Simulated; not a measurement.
# Os8Sc3B8, a composed functional: a self-consistent calculation at fixed positions

Program: an electronic-structure code (development build), plane waves with its own PAW datasets. The system is an isolated atom, molecule or cluster in a periodic box.

## Input

Lengths are in Å, energies in eV and positions fractional. Keys for the starting density, mixing and convergence are left out.

```yaml
crystal:
  lattice:
    - [14.058859, 0.0, 0.0]
    - [0.0, 14.058859, 0.0]
    - [0.0, 0.0, 14.058859]
  atoms:
    - { symbol: Os, position: [0.399209702, 0.337664467, 0.572590045] }
    - { symbol: Sc, position: [0.298419404, 0.5, 0.5] }
    - { symbol: B, position: [0.399209702, 0.376676581, 0.427544132] }
    - { symbol: Os, position: [0.399209702, 0.491456025, 0.332278084] }
    - { symbol: B, position: [0.5, 0.617681171, 0.667721916] }
    - { symbol: B, position: [0.399209702, 0.623323419, 0.572455868] }
    - { symbol: Os, position: [0.399209702, 0.508543975, 0.667721916] }
    - { symbol: Os, position: [0.399209702, 0.662335533, 0.427409955] }
    - { symbol: B, position: [0.5, 0.606396675, 0.332278084] }
    - { symbol: Os, position: [0.600790298, 0.337664467, 0.572590045] }
    - { symbol: B, position: [0.5, 0.393603325, 0.667721916] }
    - { symbol: B, position: [0.5, 0.382318829, 0.332278084] }
    - { symbol: Sc, position: [0.5, 0.5, 0.5] }
    - { symbol: B, position: [0.600790298, 0.376676581, 0.427544132] }
    - { symbol: Os, position: [0.600790298, 0.491456025, 0.332278084] }
    - { symbol: B, position: [0.600790298, 0.623323419, 0.572455868] }
    - { symbol: Os, position: [0.600790298, 0.508543975, 0.667721916] }
    - { symbol: Os, position: [0.600790298, 0.662335533, 0.427409955] }
    - { symbol: Sc, position: [0.701580596, 0.5, 0.5] }
kpoints:
  mp_grid: { grid: [1, 1, 1], shift: [0.0, 0.0, 0.0] }
magnetization:
  spin_polarized: false
scf:
  occupations: { method: fermi_dirac, width: 0.0388 }
  lower_state_search: "off"
hamiltonian:
  pseudopotentials: { kind: paw }
  xc: { exchange: r2scan, correlation: pbe }
total_charge: -1
basis:
  ecutwfc: 500
```

## Result

- Free energy: -98810.2506 eV per cell, -5200.5395 eV per atom (its zero depends on the PAW datasets)
- Energy extrapolated to zero smearing: -98810.2293 eV per cell
- Valence electrons: 186
- k-points at the start of the run: 1
- Spin: not polarised

Electrons near each atom are the smooth valence density's integral over a sphere (radii in Å: Os 1.40, Sc 1.40, B 1.15). The spheres may overlap, only waves up to 11 Å⁻¹ are summed, and the values aren't ionic charges.

| Atom | Electrons |
|---|---|
| Os 1 | 14.86 |
| Sc 2 | 9.59 |
| B 3 | 2.94 |
| Os 4 | 15.04 |
| B 5 | 2.92 |
| B 6 | 2.94 |
| Os 7 | 15.04 |
| Os 8 | 14.86 |
| B 9 | 3.17 |
| Os 10 | 14.86 |
| B 11 | 3.17 |
| B 12 | 2.92 |
| Sc 13 | 10.01 |
| B 14 | 2.94 |
| Os 15 | 15.04 |
| B 16 | 2.94 |
| Os 17 | 15.04 |
| Os 18 | 14.86 |
| Sc 19 | 9.59 |

Long-wave Fourier components of the smooth valence density, as its integral over the cell times exp(-iG·r), in electrons:

| h k l | d, Å | Re | Im |
|---|---|---|---|
| 0 0 1 | 14.059 | -135 | 0.00 |
| 0 1 0 | 14.059 | -144 | 0.00 |
| 1 0 0 | 14.059 | -139 | 0.00 |
| 0 1 1 | 9.941 | 116 | 0.00 |
| 0 1 -1 | 9.941 | 84.4 | 0.00 |
| 1 0 1 | 9.941 | 98.3 | 0.00 |
| 1 0 -1 | 9.941 | 98.3 | 0.00 |
| 1 1 0 | 9.941 | 106 | 0.00 |
| 1 -1 0 | 9.941 | 106 | 0.00 |
| 1 1 1 | 8.117 | -84.2 | 0.00 |
| 1 1 -1 | 8.117 | -59.2 | 0.00 |
| 1 -1 1 | 8.117 | -59.2 | 0.00 |
| 1 -1 -1 | 8.117 | -84.2 | 0.00 |
| 0 0 2 | 7.029 | 35.2 | 0.00 |

This state isn't known to be the ground state.
